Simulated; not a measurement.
# Tl3Se3As, r2SCAN: a self-consistent calculation at fixed positions

Program: an electronic-structure code (development build), plane waves with its own PAW datasets. The cell is disordered. It was generated, and needn't be a real material.

## Input

Lengths are in Å, energies in eV and positions fractional. Keys for the starting density, mixing and convergence are left out.

```yaml
crystal:
  lattice:
    - [5.357202, 2.328605, 0.300178]
    - [0.080127, 5.770012, -0.507747]
    - [0.007438, -0.39311, 6.702168]
  atoms:
    - { symbol: Tl, position: [0.157495, 0.231582, 0.580085] }
    - { symbol: Tl, position: [0.380428, 0.505755, 0.1909] }
    - { symbol: Tl, position: [0.857004, 0.853596, 0.493779] }
    - { symbol: Se, position: [0.052166, 0.898557, 0.926721] }
    - { symbol: Se, position: [0.494371, 0.537475, 0.643946] }
    - { symbol: Se, position: [0.520631, 0.980333, 0.905369] }
    - { symbol: As, position: [0.904508, 0.458736, 0.024222] }
kpoints:
  mp_grid: { grid: [4, 4, 3], shift: [0.0, 0.0, 0.0] }
magnetization:
  spin_polarized: false
scf:
  occupations: { method: fermi_dirac, width: 0.0884 }
  lower_state_search: "off"
hamiltonian:
  pseudopotentials: { kind: paw }
  xc: r2scan
basis:
  ecutwfc: 500
```

## Result

- Free energy: -55673.6804 eV per cell, -7953.3829 eV per atom (its zero depends on the PAW datasets)
- Energy extrapolated to zero smearing: -55673.6262 eV per cell
- Valence electrons: 102
- k-points at the start of the run: 26
- Spin: not polarised

Electrons near each atom are the smooth valence density's integral over a sphere (radii in Å: Tl 1.40, Se 1.40, As 1.40). The spheres may overlap, only waves up to 11 Å⁻¹ are summed, and the values aren't ionic charges.

| Atom | Electrons |
|---|---|
| Tl 1 | 11.19 |
| Tl 2 | 11.20 |
| Tl 3 | 11.17 |
| Se 4 | 14.73 |
| Se 5 | 14.79 |
| Se 6 | 14.76 |
| As 7 | 13.62 |

Long-wave Fourier components of the smooth valence density, as the integral over the cell of the density times exp(-iG·r), in electrons:

| h k l | d, Å | Re | Im |
|---|---|---|---|
| 0 0 1 | 6.611 | 12.7 | 18.7 |
| 1 0 0 | 5.323 | 0.58 | -3.45 |
| 0 1 0 | 5.218 | -3.96 | 8.17 |
| 1 1 0 | 4.865 | 1.98 | 1.67 |
| 0 1 -1 | 4.489 | 8.65 | -8.66 |
| 1 0 1 | 4.358 | 5.99 | -3.12 |
| 1 1 -1 | 4.060 | -11.8 | -4.94 |
| 1 0 -1 | 3.962 | 5.18 | 6.92 |
| 1 1 1 | 3.791 | 2.50 | -5.01 |
| 0 1 1 | 3.790 | 4.38 | 15.6 |
| 0 0 2 | 3.305 | 24.6 | -5.60 |
| 1 -1 0 | 3.134 | 15.4 | 1.40 |
| 0 1 -2 | 3.039 | 23.2 | -31.6 |
| 1 -1 1 | 3.027 | -27.0 | -7.04 |

This state isn't known to be the ground state.
